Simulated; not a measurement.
# Co3Si2Ce, PBE: a self-consistent calculation at fixed positions

Program: an electronic-structure code (development build), plane waves with its own PAW datasets. The cell is a known structure type with other elements put in, then strained and with its atoms displaced. It was generated, and needn't be a real material.

## Input

Lengths are in Å, energies in eV and positions fractional. Keys for the starting density, mixing and convergence are left out.

```yaml
crystal:
  lattice:
    - [2.696104, 4.684355, 0.009059]
    - [-2.788275, 4.73757, -0.006864]
    - [0.009558, 0.000761, 3.274592]
  atoms:
    - { symbol: Co, position: [0.48919, 0.527792, 0.488077] }
    - { symbol: Co, position: [0.499114, 0.997902, 0.499634] }
    - { symbol: Co, position: [0.002757, 0.502274, 0.527331] }
    - { symbol: Si, position: [0.332235, 0.311282, 0.996142] }
    - { symbol: Si, position: [0.670004, 0.662091, 0.990036] }
    - { symbol: Ce, position: [0.978517, 0.026349, 0.983742] }
kpoints:
  mp_grid: { grid: [4, 4, 6], shift: [0.5, 0.0, 0.0] }
magnetization:
  spin_polarized: false
scf:
  occupations: { method: fermi_dirac }
  lower_state_search: "off"
hamiltonian:
  pseudopotentials: { kind: paw }
  xc: pbe
basis:
  ecutwfc: 420
```

## Result

- Free energy: -23228.8833 eV per cell, -3871.4805 eV per atom (its zero depends on the PAW datasets)
- Energy extrapolated to zero smearing: -23228.7581 eV per cell
- Valence electrons: 71
- k-points at the start of the run: 48
- Spin: not polarised

Electrons near each atom are the smooth valence density's integral over a sphere (radii in Å: Co 1.39, Si 1.40, Ce 1.40). The spheres may overlap, only waves up to 11 Å⁻¹ are summed, and the values aren't ionic charges.

| Atom | Electrons |
|---|---|
| Co 1 | 17.12 |
| Co 2 | 17.23 |
| Co 3 | 17.23 |
| Si 4 | 4.02 |
| Si 5 | 4.16 |
| Ce 6 | 9.43 |

Long-wave Fourier components of the smooth valence density, as its integral over the cell times exp(-iG·r), in electrons:

| h k l | d, Å | Re | Im |
|---|---|---|---|
| 0 1 0 | 4.780 | -9.11 | 1.51 |
| 1 1 0 | 4.710 | -9.83 | -1.87 |
| 1 0 0 | 4.699 | -9.45 | -0.28 |
| 0 0 1 | 3.275 | -31.4 | 1.93 |
| 1 2 0 | 2.748 | -6.31 | 2.00 |
| 1 -1 0 | 2.742 | -7.24 | 3.97 |
| 0 1 -1 | 2.708 | 14.3 | -2.20 |
| 2 1 0 | 2.702 | -6.79 | 1.87 |
| 0 1 1 | 2.695 | 14.6 | -3.92 |
| 1 0 1 | 2.693 | 14.8 | 4.90 |
| 1 1 1 | 2.689 | 14.5 | -1.65 |
| 1 1 -1 | 2.688 | 14.7 | 3.54 |
| 1 0 -1 | 2.680 | 14.9 | -1.75 |
| 0 2 0 | 2.390 | 34.4 | -4.79 |

This state isn't known to be the ground state.
